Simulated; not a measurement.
# Br4Be2, a composed functional: a self-consistent calculation at fixed positions

Program: an electronic-structure code (development build), plane waves with its own PAW datasets. The cell matches entry 1526850 of the Crystallography Open Database, at 0.997 times its volume per atom.

## Input

Lengths are in Å, energies in eV and positions fractional. Keys for the starting density, mixing and convergence are left out.

```yaml
crystal:
  lattice:
    - [0.0, 0.0, 5.536644]
    - [5.562614, 0.0, 0.0]
    - [2.781307, 5.196535, -2.768322]
  atoms:
    - { symbol: Br, position: [0.11501, 0.09919, 0.23002] }
    - { symbol: Br, position: [0.88499, 0.90081, 0.76998] }
    - { symbol: Br, position: [0.38499, 0.32921, 0.76998] }
    - { symbol: Br, position: [0.61501, 0.67079, 0.23002] }
    - { symbol: Be, position: [0.25, 0.0, 0.0] }
    - { symbol: Be, position: [0.75, 0.0, 0.0] }
kpoints:
  mp_grid: { grid: [2, 2, 2], shift: [0, 0, 0] }
magnetization:
  spin_polarized: false
scf:
  occupations: { method: fermi_dirac }
hamiltonian:
  pseudopotentials: { kind: paw }
  xc:
    exchange: hjs_pbesol
    correlation: pbesol
    exx: { coeff: 0.157, omega: 0.233 }
basis:
  ecutwfc: 420
```

## Result

The hybrid ran on the mesh above. Its free energy and density were then corrected to a 4×4×4 mesh, by adding the change that a PBEsol run showed between the two meshes.

- Free energy: -11171.6297 eV per cell, -1861.9383 eV per atom (its zero depends on the PAW datasets)
- Valence electrons: 32
- k-points at the start of the run: 5
- Spin: not polarised

Electrons near each atom are the smooth valence density's integral over a sphere (radii in Å: Br 1.40, Be 1.31). The spheres may overlap, only waves up to 11 Å⁻¹ are summed, and the values aren't ionic charges.

| Atom | Electrons |
|---|---|
| Br 1 | 6.18 |
| Br 2 | 6.18 |
| Br 3 | 6.18 |
| Br 4 | 6.18 |
| Be 5 | 2.23 |
| Be 6 | 2.23 |

Long-wave Fourier components of the smooth valence density, as its integral over the cell times exp(-iG·r), in electrons:

| h k l | d, Å | Re | Im |
|---|---|---|---|
| 0 0 1 | 5.197 | 5.09 | 0.00 |
| 0 1 0 | 4.904 | 5.63 | 0.00 |
| 0 1 1 | 4.904 | 5.63 | 0.00 |
| 1 1 1 | 3.132 | -11.9 | 0.00 |
| 1 1 -1 | 3.132 | 11.9 | 0.00 |
| 1 -1 0 | 3.132 | 11.9 | 0.00 |
| 1 -1 -2 | 3.132 | -11.9 | 0.00 |
| 0 1 2 | 2.941 | -0.61 | 0.00 |
| 0 1 -1 | 2.941 | -0.61 | 0.00 |
| 0 2 1 | 2.781 | -7.80 | 0.00 |
| 2 0 -1 | 2.768 | 9.08 | 0.00 |
| 0 0 2 | 2.598 | -7.28 | 0.00 |
| 0 2 0 | 2.452 | -0.44 | 0.00 |
| 0 2 2 | 2.452 | -0.44 | 0.00 |

This state isn't known to be the ground state.
